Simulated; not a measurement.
# S2GdRb, r2SCAN: a self-consistent calculation at fixed positions

Program: an electronic-structure code (development build), plane waves with its own PAW datasets. The cell is a known structure type with other elements put in, at an estimated volume. It was generated, and needn't be a real material.

## Input

Lengths are in Å, energies in eV and positions fractional. Keys for the starting density, mixing and convergence are left out.

```yaml
crystal:
  lattice:
    - [4.186869, 0.0, 0.0]
    - [-2.093434, 3.625935, 0.0]
    - [-2.093434, 1.208645, 7.78398]
  atoms:
    - { symbol: S, position: [0.23314, 0.76686, 0.69942] }
    - { symbol: S, position: [0.76686, 0.23314, 0.30058] }
    - { symbol: Gd, position: [0.5, 0.5, 0.5] }
    - { symbol: Rb, position: [0.0, 0.0, 0.0] }
kpoints:
  mp_grid: { grid: [5, 5, 3], shift: [0.0, 0.0, 0.5] }
magnetization:
  spin_polarized: false
scf:
  occupations: { method: fermi_dirac }
  lower_state_search: standard
hamiltonian:
  pseudopotentials: { kind: paw }
  xc: r2scan
basis:
  ecutwfc: 500
```

## Result

- Free energy: -14435.7119 eV per cell, -3608.9280 eV per atom (its zero depends on the PAW datasets)
- Energy extrapolated to zero smearing: -14435.6245 eV per cell
- Valence electrons: 39
- k-points at the start of the run: 24
- Spin: not polarised

Electrons near each atom are the smooth valence density's integral over a sphere (radii in Å: S 1.32, Gd 1.40, Rb 1.40). The spheres may overlap, only waves up to 11 Å⁻¹ are summed, and the values aren't ionic charges.

| Atom | Electrons |
|---|---|
| S 1 | 5.32 |
| S 2 | 5.32 |
| Gd 3 | 15.66 |
| Rb 4 | 7.47 |

Long-wave Fourier components of the smooth valence density, as its integral over the cell times exp(-iG·r), in electrons:

| h k l | d, Å | Re | Im |
|---|---|---|---|
| 0 0 1 | 7.784 | -11.8 | 0.00 |
| 0 0 2 | 3.892 | 11.8 | 0.00 |
| 1 0 0 | 3.583 | -6.05 | 0.00 |
| 0 1 0 | 3.583 | -6.05 | 0.00 |
| 1 -1 -1 | 3.583 | -6.05 | 0.00 |
| 1 0 -1 | 3.463 | 10.0 | 0.00 |
| 1 -1 0 | 3.463 | 10.0 | 0.00 |
| 0 1 1 | 3.463 | 10.0 | 0.00 |
| 1 0 1 | 3.080 | 20.2 | 0.00 |
| 1 -1 -2 | 3.080 | 20.2 | 0.00 |
| 0 1 -1 | 3.080 | 20.2 | 0.00 |
| 1 0 -2 | 2.864 | -3.66 | 0.00 |
| 1 -1 1 | 2.864 | -3.66 | 0.00 |
| 0 1 2 | 2.864 | -3.66 | 0.00 |

This state isn't known to be the ground state.
